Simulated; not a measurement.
# F12Rh4, r2SCAN: a self-consistent calculation at fixed positions

Program: an electronic-structure code (development build), plane waves with its own PAW datasets. The cell is a slab in vacuum. It was generated, and needn't be a real material.

## Input

Lengths are in Å, energies in eV and positions fractional. Keys for the starting density, mixing and convergence are left out.

```yaml
crystal:
  lattice:
    - [5.294602, 0.0, 0.0]
    - [-0.207044, 4.803793, 0.0]
    - [0.0, 0.0, 17.751276]
  atoms:
    - { symbol: F, position: [0.969602, 0.189296, 0.092863] }
    - { symbol: F, position: [0.395352, 0.681576, 0.304406] }
    - { symbol: F, position: [0.075623, 0.670993, 0.168035] }
    - { symbol: F, position: [0.51379, 0.174808, 0.369718] }
    - { symbol: F, position: [0.827252, 0.65644, 0.035155] }
    - { symbol: F, position: [0.223439, 0.164083, 0.237987] }
    - { symbol: F, position: [0.609777, 0.487687, 0.171595] }
    - { symbol: F, position: [0.008583, 0.002923, 0.370792] }
    - { symbol: F, position: [0.46968, 0.969129, 0.103737] }
    - { symbol: F, position: [0.883034, 0.490697, 0.298179] }
    - { symbol: F, position: [0.295405, 0.509364, 0.030578] }
    - { symbol: F, position: [0.742815, 0.026151, 0.245327] }
    - { symbol: Rh, position: [0.276965, 0.356676, 0.141732] }
    - { symbol: Rh, position: [0.686126, 0.814057, 0.325843] }
    - { symbol: Rh, position: [0.786254, 0.837413, 0.140543] }
    - { symbol: Rh, position: [0.185266, 0.336091, 0.34423] }
kpoints:
  mp_grid: { grid: [4, 4, 1], shift: [0.0, 0.5, 0.0] }
magnetization:
  spin_polarized: false
scf:
  occupations: { method: fermi_dirac }
  lower_state_search: "off"
hamiltonian:
  pseudopotentials: { kind: paw }
  xc: r2scan
basis:
  ecutwfc: 500
```

## Result

- Free energy: -35364.2262 eV per cell, -2210.2641 eV per atom (its zero depends on the PAW datasets)
- Energy extrapolated to zero smearing: -35364.1179 eV per cell
- Valence electrons: 152
- k-points at the start of the run: 8
- Spin: not polarised

Electrons near each atom are the smooth valence density's integral over a sphere (radii in Å: F 0.96, Rh 1.40). The spheres may overlap, only waves up to 11 Å⁻¹ are summed, and the values aren't ionic charges.

| Atom | Electrons |
|---|---|
| F 1 | 6.67 |
| F 2 | 6.93 |
| F 3 | 6.84 |
| F 4 | 6.72 |
| F 5 | 6.55 |
| F 6 | 6.72 |
| F 7 | 6.77 |
| F 8 | 6.78 |
| F 9 | 6.69 |
| F 10 | 6.76 |
| F 11 | 6.54 |
| F 12 | 6.81 |
| Rh 13 | 16.37 |
| Rh 14 | 17.30 |
| Rh 15 | 16.59 |
| Rh 16 | 16.41 |

Long-wave Fourier components of the smooth valence density, as the integral over the cell of the density times exp(-iG·r), in electrons:

| h k l | d, Å | Re | Im |
|---|---|---|---|
| 0 0 1 | 17.751 | 22.8 | -115 |
| 0 0 2 | 8.876 | -36.9 | -12.8 |
| 0 0 3 | 5.917 | 16.0 | -21.8 |
| 1 0 0 | 5.290 | 3.35 | 1.15 |
| 1 0 1 | 5.069 | 4.32 | -0.58 |
| 1 0 -1 | 5.069 | -0.16 | 2.34 |
| 0 1 0 | 4.804 | -3.81 | 0.92 |
| 0 1 1 | 4.637 | -10.2 | 6.85 |
| 0 1 -1 | 4.637 | -9.38 | 7.77 |
| 1 0 2 | 4.544 | 3.32 | -5.74 |
| 1 0 -2 | 4.544 | 0.38 | -2.29 |
| 0 0 4 | 4.438 | -41.3 | -27.9 |
| 0 1 2 | 4.225 | 1.47 | 6.15 |
| 0 1 -2 | 4.225 | -9.58 | -5.41 |

This state isn't known to be the ground state.
